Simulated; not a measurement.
# Ta4Te8Ni4, r2SCAN: a self-consistent calculation at fixed positions

Program: an electronic-structure code (development build), plane waves with its own PAW datasets. The cell is a known structure type with other elements put in, at an estimated volume. It was generated, and needn't be a real material.

## Input

Lengths are in Å, energies in eV and positions fractional. Keys for the starting density, mixing and convergence are left out.

```yaml
crystal:
  lattice:
    - [8.094344, 0.0, 0.0]
    - [0.0, 6.220285, 0.0]
    - [-3.488012, 0.0, 6.90838]
  atoms:
    - { symbol: Ta, position: [0.4904, 0.4846, 0.1994] }
    - { symbol: Ta, position: [0.5096, 0.9846, 0.3006] }
    - { symbol: Ta, position: [0.5096, 0.5154, 0.8006] }
    - { symbol: Ta, position: [0.4904, 0.0154, 0.6994] }
    - { symbol: Te, position: [0.1804, 0.7501, 0.091] }
    - { symbol: Te, position: [0.8196, 0.2501, 0.409] }
    - { symbol: Te, position: [0.8196, 0.2499, 0.909] }
    - { symbol: Te, position: [0.1804, 0.7499, 0.591] }
    - { symbol: Te, position: [0.7276, 0.7431, 0.6378] }
    - { symbol: Te, position: [0.2724, 0.2431, 0.8622] }
    - { symbol: Te, position: [0.2724, 0.2569, 0.3622] }
    - { symbol: Te, position: [0.7276, 0.7569, 0.1378] }
    - { symbol: Ni, position: [0.3985, 0.6526, 0.4442] }
    - { symbol: Ni, position: [0.6015, 0.1526, 0.0558] }
    - { symbol: Ni, position: [0.6015, 0.3474, 0.5558] }
    - { symbol: Ni, position: [0.3985, 0.8474, 0.9442] }
kpoints:
  mp_grid: { grid: [3, 3, 3], shift: [0.5, 0.5, 0.5] }
magnetization:
  spin_polarized: false
scf:
  occupations: { method: fermi_dirac, width: 0.0858 }
  lower_state_search: "off"
hamiltonian:
  pseudopotentials: { kind: paw }
  xc: r2scan
basis:
  ecutwfc: 500
```

## Result

- Free energy: -119123.0215 eV per cell, -7445.1888 eV per atom (its zero depends on the PAW datasets)
- Energy extrapolated to zero smearing: -119122.9264 eV per cell
- Valence electrons: 252
- k-points at the start of the run: 10
- Spin: not polarised

Electrons near each atom are the smooth valence density's integral over a sphere (radii in Å: Ta 1.40, Te 1.40, Ni 1.38). The spheres may overlap, only waves up to 11 Å⁻¹ are summed, and the values aren't ionic charges.

| Atom | Electrons |
|---|---|
| Ta 1 | 11.29 |
| Ta 2 | 11.29 |
| Ta 3 | 11.29 |
| Ta 4 | 11.29 |
| Te 5 | 14.25 |
| Te 6 | 14.25 |
| Te 7 | 14.25 |
| Te 8 | 14.25 |
| Te 9 | 14.29 |
| Te 10 | 14.29 |
| Te 11 | 14.29 |
| Te 12 | 14.29 |
| Ni 13 | 18.23 |
| Ni 14 | 18.23 |
| Ni 15 | 18.23 |
| Ni 16 | 18.23 |

Long-wave Fourier components of the smooth valence density, as its integral over the cell times exp(-iG·r), in electrons:

| h k l | d, Å | Re | Im |
|---|---|---|---|
| 1 0 0 | 7.226 | -83.9 | 0.00 |
| 1 1 0 | 4.714 | 26.8 | 0.00 |
| 1 -1 0 | 4.714 | -26.8 | 0.00 |
| 0 1 1 | 4.623 | 23.8 | 0.00 |
| 0 1 -1 | 4.623 | 23.8 | 0.00 |
| 1 1 -1 | 4.569 | -27.0 | 0.00 |
| 1 -1 -1 | 4.569 | -27.0 | 0.00 |
| 1 0 -2 | 3.868 | -29.9 | 0.00 |
| 2 0 0 | 3.613 | -20.6 | 0.00 |
| 0 0 2 | 3.454 | 30.7 | 0.00 |
| 1 1 1 | 3.450 | -6.02 | 0.00 |
| 1 -1 1 | 3.450 | -6.02 | 0.00 |
| 2 1 -1 | 3.385 | 13.4 | 0.00 |
| 2 -1 -1 | 3.385 | 13.4 | 0.00 |

This state isn't known to be the ground state.
